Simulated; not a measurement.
# I2Na2O4H8, PBE: a self-consistent calculation at fixed positions

Program: an electronic-structure code (development build), plane waves with its own PAW datasets. The cell is a slab in vacuum. It was generated, and needn't be a real material.

## Input

Lengths are in Å, energies in eV and positions fractional. Keys for the starting density, mixing and convergence are left out.

```yaml
crystal:
  lattice:
    - [6.008132, 0.0, 0.0]
    - [1.869829, -11.49526, 0.0]
    - [0.0, 0.0, 11.903723]
  atoms:
    - { symbol: I, position: [0.853961, 0.840634, 0.240776] }
    - { symbol: I, position: [0.666535, 0.497814, 0.182493] }
    - { symbol: Na, position: [0.54342, 0.086503, 0.247844] }
    - { symbol: Na, position: [0.980679, 0.246529, 0.17288] }
    - { symbol: O, position: [0.21507, 0.054052, 0.149363] }
    - { symbol: O, position: [0.322804, 0.296113, 0.272847] }
    - { symbol: O, position: [0.157921, 0.655856, 0.040901] }
    - { symbol: O, position: [0.699877, 0.160688, 0.084385] }
    - { symbol: H, position: [0.278507, 0.601211, 0.084273] }
    - { symbol: H, position: [0.570189, 0.207759, 0.038021] }
    - { symbol: H, position: [0.101561, 0.715504, 0.093694] }
    - { symbol: H, position: [0.75709, 0.100115, 0.022699] }
    - { symbol: H, position: [0.191235, 0.043322, 0.068603] }
    - { symbol: H, position: [0.663824, 0.761229, 0.051612] }
    - { symbol: H, position: [0.132148, 0.000963, 0.19379] }
    - { symbol: H, position: [0.379349, 0.356298, 0.236596] }
kpoints:
  mp_grid: { grid: [3, 2, 1], shift: [0.0, 0.5, 0.0] }
magnetization:
  spin_polarized: false
scf:
  occupations: { method: fermi_dirac }
  lower_state_search: "off"
hamiltonian:
  pseudopotentials: { kind: paw }
  xc: pbe
basis:
  ecutwfc: 420
```

## Result

- Free energy: -20395.1670 eV per cell, -1274.6979 eV per atom (its zero depends on the PAW datasets)
- Energy extrapolated to zero smearing: -20395.0607 eV per cell
- Valence electrons: 84
- k-points at the start of the run: 3
- Spin: not polarised

Electrons near each atom are the smooth valence density's integral over a sphere (radii in Å: I 1.40, Na 1.40, O 0.95, H 0.66). The spheres may overlap, only waves up to 11 Å⁻¹ are summed, and the values aren't ionic charges.

| Atom | Electrons |
|---|---|
| I 1 | 15.01 |
| I 2 | 15.01 |
| Na 3 | 8.23 |
| Na 4 | 8.23 |
| O 5 | 5.95 |
| O 6 | 5.73 |
| O 7 | 5.92 |
| O 8 | 5.86 |
| H 9 | 0.92 |
| H 10 | 0.88 |
| H 11 | 1.09 |
| H 12 | 0.89 |
| H 13 | 1.00 |
| H 14 | 0.40 |
| H 15 | 0.95 |
| H 16 | 1.16 |

Long-wave Fourier components of the smooth valence density, as its integral over the cell times exp(-iG·r), in electrons:

| h k l | d, Å | Re | Im |
|---|---|---|---|
| 0 0 1 | 11.904 | 30.8 | -66.9 |
| 0 1 0 | 11.495 | 4.57 | -7.10 |
| 0 1 1 | 8.269 | -9.02 | -7.69 |
| 0 1 -1 | 8.269 | 5.64 | 2.75 |
| 0 0 2 | 5.952 | -34.6 | -34.9 |
| 1 0 0 | 5.930 | 1.41 | 16.0 |
| 0 2 0 | 5.748 | -1.38 | -5.98 |
| 1 1 0 | 5.653 | 0.20 | 8.65 |
| 1 0 1 | 5.308 | 19.3 | 3.85 |
| 1 0 -1 | 5.308 | -12.4 | 3.38 |
| 0 1 2 | 5.285 | -12.4 | 7.14 |
| 0 1 -2 | 5.285 | 0.95 | 3.05 |
| 0 2 1 | 5.176 | 2.63 | -14.1 |
| 0 2 -1 | 5.176 | -2.00 | -12.4 |

This state isn't known to be the ground state.
